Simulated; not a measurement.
# N2As2Te2, PBE: a self-consistent calculation at fixed positions

Program: an electronic-structure code (development build), plane waves with its own PAW datasets. The cell is a known structure type with other elements put in, then strained and with its atoms displaced. It was generated, and needn't be a real material.

## Input

Lengths are in Å, energies in eV and positions fractional. Keys for the starting density, mixing and convergence are left out.

```yaml
crystal:
  lattice:
    - [3.7e-05, 4.859918, 0.057414]
    - [3.353827, 2.5e-05, -0.075626]
    - [1.812331, 2.360002, -5.961954]
  atoms:
    - { symbol: "N", position: [0.138426, 0.659475, 0.738573] }
    - { symbol: "N", position: [0.865361, 0.326328, 0.235661] }
    - { symbol: As, position: [0.209397, 0.941047, 0.040843] }
    - { symbol: As, position: [0.701534, 0.018991, 0.968291] }
    - { symbol: Te, position: [0.290949, 0.304371, 0.38905] }
    - { symbol: Te, position: [0.706517, 0.754347, 0.571791] }
kpoints:
  mp_grid: { grid: [4, 6, 3], shift: [0.0, 0.0, 0.0] }
magnetization:
  spin_polarized: false
scf:
  occupations: { method: fermi_dirac }
  lower_state_search: "off"
hamiltonian:
  pseudopotentials: { kind: paw }
  xc: pbe
basis:
  ecutwfc: 420
```

## Result

- Free energy: -24431.0543 eV per cell, -4071.8424 eV per atom (its zero depends on the PAW datasets)
- Energy extrapolated to zero smearing: -24430.9978 eV per cell
- Valence electrons: 72
- k-points at the start of the run: 38
- Spin: not polarised

Electrons near each atom are the smooth valence density's integral over a sphere (radii in Å: N 1.02, As 1.40, Te 1.40). The spheres may overlap, only waves up to 11 Å⁻¹ are summed, and the values aren't ionic charges.

| Atom | Electrons |
|---|---|
| N 1 | 4.43 |
| N 2 | 4.53 |
| As 3 | 14.06 |
| As 4 | 14.00 |
| Te 5 | 14.01 |
| Te 6 | 13.98 |

Long-wave Fourier components of the smooth valence density, as its integral over the cell times exp(-iG·r), in electrons:

| h k l | d, Å | Re | Im |
|---|---|---|---|
| 0 0 1 | 5.947 | 3.30 | -3.49 |
| 1 0 0 | 4.536 | -1.52 | -0.28 |
| 1 0 1 | 4.461 | -6.87 | -1.99 |
| 0 1 1 | 3.264 | 6.75 | 1.76 |
| 0 1 0 | 3.188 | 13.4 | 2.92 |
| 1 0 -1 | 3.108 | 12.9 | 0.08 |
| 1 0 2 | 3.037 | 0.74 | 1.00 |
| 0 0 2 | 2.974 | 18.6 | -0.24 |
| 1 1 1 | 2.760 | 11.1 | -1.64 |
| 1 -1 0 | 2.758 | 5.76 | 2.84 |
| 0 1 2 | 2.619 | 34.1 | 2.63 |
| 1 -1 -1 | 2.552 | -14.2 | -0.86 |
| 1 1 2 | 2.526 | -17.5 | -2.61 |
| 0 1 -1 | 2.504 | 30.2 | -0.97 |

This state isn't known to be the ground state.
